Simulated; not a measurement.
# Sr2CuO2, a composed functional: a self-consistent calculation at fixed positions

Program: an electronic-structure code (development build), plane waves with its own PAW datasets. The cell is a known structure type with other elements put in, at an estimated volume. It was generated, and needn't be a real material.

## Input

Lengths are in Å, energies in eV and positions fractional. Keys for the starting density, mixing and convergence are left out.

```yaml
crystal:
  lattice:
    - [0.0, 3.50623534, 0.0]
    - [4.48453634, 0.0, 0.0]
    - [2.24226868, 1.75311817, -5.75189645]
  atoms:
    - { symbol: Sr, position: [0.2869, 0.7869, 0.4262] }
    - { symbol: Sr, position: [0.7131, 0.2131, 0.5738] }
    - { symbol: Cu, position: [0.0, 0.5, 0.0], spin: 1.0 }
    - { symbol: O, position: [0.3578, 0.3578, 0.2844] }
    - { symbol: O, position: [0.6422, 0.6422, 0.7156] }
kpoints:
  mp_grid: { grid: [3, 3, 2], shift: [0, 0, 0] }
magnetization:
  spin_polarized: true
scf:
  occupations: { method: fermi_dirac }
hamiltonian:
  pseudopotentials: { kind: paw }
  xc:
    exchange: hjs_pbesol
    correlation: pbesol
    exx: { coeff: 0.266, omega: 0.201 }
basis:
  ecutwfc: 420
```

## Result

The hybrid ran on the mesh above. Its free energy and density were then corrected to a 5×4×3 mesh, by adding the change that a PBEsol run showed between the two meshes.

- Free energy: -14745.2267 eV per cell, -2949.0453 eV per atom (its zero depends on the PAW datasets)
- Valence electrons: 51
- k-points at the start of the run: 10
- Spin: collinear
- Total spin moment of the cell: about 0.7 μB

Electrons near each atom are the smooth valence density's integral over a sphere (radii in Å: Sr 1.40, Cu 1.40, O 0.95). The spheres may overlap, only waves up to 11 Å⁻¹ are summed, and the values aren't ionic charges. The spin moments are the program's own, from other spheres that don't overlap.

| Atom | Electrons | Spin moment, μB |
|---|---|---|
| Sr 1 | 8.33 | 0.03 |
| Sr 2 | 8.33 | 0.03 |
| Cu 3 | 18.07 | 0.04 |
| O 4 | 5.66 | 0.03 |
| O 5 | 5.66 | 0.03 |

Long-wave Fourier components of the smooth valence density, as its integral over the cell times exp(-iG·r), in electrons:

| h k l | d, Å | Re | Im |
|---|---|---|---|
| 0 0 1 | 5.752 | 1.38 | 0.00 |
| 0 1 0 | 4.178 | -20.2 | 0.00 |
| 0 1 1 | 4.178 | -20.2 | 0.00 |
| 1 0 0 | 3.354 | 6.80 | 0.00 |
| 1 0 1 | 3.354 | 6.80 | 0.00 |
| 0 1 2 | 2.914 | -12.0 | 0.00 |
| 0 1 -1 | 2.914 | -12.0 | 0.00 |
| 0 0 2 | 2.876 | 11.7 | 0.00 |
| 1 1 1 | 2.762 | -13.8 | 0.00 |
| 1 -1 0 | 2.762 | -13.8 | 0.00 |
| 1 0 2 | 2.588 | 26.0 | 0.00 |
| 1 0 -1 | 2.588 | 26.0 | 0.00 |
| 1 -1 -1 | 2.490 | -8.63 | 0.00 |
| 1 1 0 | 2.490 | -8.62 | 0.00 |

This state isn't known to be the ground state.
